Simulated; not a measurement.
# AlFe2As2, a composed functional: a self-consistent calculation at fixed positions

Program: an electronic-structure code (development build), plane waves with its own PAW datasets. The cell is a known structure type with other elements put in, at an estimated volume. It was generated, and needn't be a real material.

## Input

Lengths are in Å, energies in eV and positions fractional. Keys for the starting density, mixing and convergence are left out.

```yaml
crystal:
  lattice:
    - [-2.615715, 2.587205, 0.0]
    - [0.0, 2.587205, 5.76594]
    - [2.615715, 2.587205, 0.0]
  atoms:
    - { symbol: Al, position: [0.0, 0.0, 0.0] }
    - { symbol: Fe, position: [0.75, 0.5, 0.25] }
    - { symbol: Fe, position: [0.25, 0.5, 0.75] }
    - { symbol: As, position: [0.6388, 0.7224, 0.6388] }
    - { symbol: As, position: [0.3612, 0.2776, 0.3612] }
kpoints:
  mp_grid: { grid: [3, 2, 3], shift: [0, 0, 0] }
magnetization:
  spin_polarized: false
scf:
  occupations: { method: methfessel_paxton, width: 0.0339 }
hamiltonian:
  pseudopotentials: { kind: paw }
  xc: { exchange: pbe, correlation: pbe, exx: { coeff: 0.198 } }
basis:
  ecutwfc: 420
```

## Result

The hybrid ran on the mesh above. Its free energy and density were then corrected to a 5×3×5 mesh, by adding the change that a PBE run showed between the two meshes.

- Free energy: -19207.0449 eV per cell, -3841.4090 eV per atom (its zero depends on the PAW datasets)
- Valence electrons: 65
- k-points at the start of the run: 8
- Spin: not polarised

Electrons near each atom are the smooth valence density's integral over a sphere (radii in Å: Al 1.40, Fe 1.40, As 1.40). The spheres may overlap, only waves up to 11 Å⁻¹ are summed, and the values aren't ionic charges.

| Atom | Electrons |
|---|---|
| Al 1 | 1.69 |
| Fe 2 | 16.53 |
| Fe 3 | 16.53 |
| As 4 | 14.63 |
| As 5 | 14.63 |

Long-wave Fourier components of the smooth valence density, as its integral over the cell times exp(-iG·r), in electrons:

| h k l | d, Å | Re | Im |
|---|---|---|---|
| 0 1 0 | 5.766 | -31.7 | 0.00 |
| 0 0 1 | 3.505 | -13.4 | 0.00 |
| 0 1 1 | 3.505 | -13.4 | 0.00 |
| 1 0 0 | 3.505 | -13.4 | 0.00 |
| 1 1 0 | 3.505 | -13.4 | 0.00 |
| 0 2 0 | 2.883 | 4.45 | 0.00 |
| 0 1 -1 | 2.658 | 16.2 | 0.00 |
| 0 2 1 | 2.658 | 16.2 | 0.00 |
| 1 2 0 | 2.658 | 16.2 | 0.00 |
| 1 -1 0 | 2.658 | 16.2 | 0.00 |
| 1 0 -1 | 2.616 | -2.70 | 0.00 |
| 1 1 1 | 2.587 | -2.72 | 0.00 |
| 1 1 -1 | 2.382 | 16.8 | 0.00 |
| 1 -1 -1 | 2.382 | 16.8 | 0.00 |

This state isn't known to be the ground state.
